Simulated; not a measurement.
# Ca2Cu2F8, a composed functional: a self-consistent calculation at fixed positions

Program: an electronic-structure code (development build), plane waves with its own PAW datasets. The cell matches entry 1534090 of the Crystallography Open Database, at 1.026 times its volume per atom.

## Input

Lengths are in Å, energies in eV and positions fractional. Keys for the starting density, mixing and convergence are left out.

```yaml
crystal:
  lattice:
    - [0.0, 5.424016, 0.0]
    - [5.424016, 0.0, 0.0]
    - [2.712008, 2.712008, -5.205119]
  atoms:
    - { symbol: Ca, position: [0.25, 0.25, 0.5] }
    - { symbol: Ca, position: [0.75, 0.75, 0.5] }
    - { symbol: Cu, position: [0.5, 0.0, 0.0] }
    - { symbol: Cu, position: [0.0, 0.5, 0.0] }
    - { symbol: F, position: [0.8038, 0.3038, 0.7438] }
    - { symbol: F, position: [0.3038, 0.4524, 0.7438] }
    - { symbol: F, position: [0.4524, 0.9524, 0.7438] }
    - { symbol: F, position: [0.9524, 0.8038, 0.7438] }
    - { symbol: F, position: [0.6962, 0.5476, 0.2562] }
    - { symbol: F, position: [0.1962, 0.6962, 0.2562] }
    - { symbol: F, position: [0.0476, 0.1962, 0.2562] }
    - { symbol: F, position: [0.5476, 0.0476, 0.2562] }
kpoints:
  mp_grid: { grid: [4, 4, 4], shift: [0.0, 0.0, 0.0] }
magnetization:
  spin_polarized: false
scf:
  occupations: { method: fermi_dirac }
  lower_state_search: "off"
hamiltonian:
  pseudopotentials: { kind: paw }
  xc:
    exchange: { pbe: { weight: 1.0, kappa: 0.918, mu: 0.2258 } }
    correlation: pbe
basis:
  ecutwfc: 420
```

## Result

- Free energy: -23383.0986 eV per cell, -1948.5915 eV per atom (its zero depends on the PAW datasets)
- Energy extrapolated to zero smearing: -23382.9735 eV per cell
- Valence electrons: 114
- k-points at the start of the run: 13
- Spin: not polarised

Electrons near each atom are the smooth valence density's integral over a sphere (radii in Å: Ca 1.40, Cu 1.40, F 0.96). The spheres may overlap, only waves up to 11 Å⁻¹ are summed, and the values aren't ionic charges.

| Atom | Electrons |
|---|---|
| Ca 1 | 8.50 |
| Ca 2 | 8.50 |
| Cu 3 | 19.05 |
| Cu 4 | 19.05 |
| F 5 | 6.73 |
| F 6 | 6.73 |
| F 7 | 6.73 |
| F 8 | 6.73 |
| F 9 | 6.73 |
| F 10 | 6.73 |
| F 11 | 6.73 |
| F 12 | 6.73 |

Long-wave Fourier components of the smooth valence density, as its integral over the cell times exp(-iG·r), in electrons:

| h k l | d, Å | Re | Im |
|---|---|---|---|
| 0 0 1 | 5.205 | 16.3 | 0.00 |
| 1 1 1 | 3.835 | -28.1 | 0.00 |
| 1 -1 0 | 3.835 | -28.1 | 0.00 |
| 1 1 0 | 3.088 | -40.3 | 0.00 |
| 1 1 2 | 3.088 | -40.3 | 0.00 |
| 1 -1 1 | 3.088 | -40.3 | 0.00 |
| 1 -1 -1 | 3.088 | -40.3 | 0.00 |
| 0 2 1 | 2.712 | 13.1 | 0.00 |
| 2 0 1 | 2.712 | 13.1 | 0.00 |
| 0 0 2 | 2.603 | -3.33 | 0.00 |
| 0 2 0 | 2.405 | 17.4 | 0.00 |
| 0 2 2 | 2.405 | 17.4 | 0.00 |
| 2 0 0 | 2.405 | 17.4 | 0.00 |
| 2 0 2 | 2.405 | 17.4 | 0.00 |

This state isn't known to be the ground state.
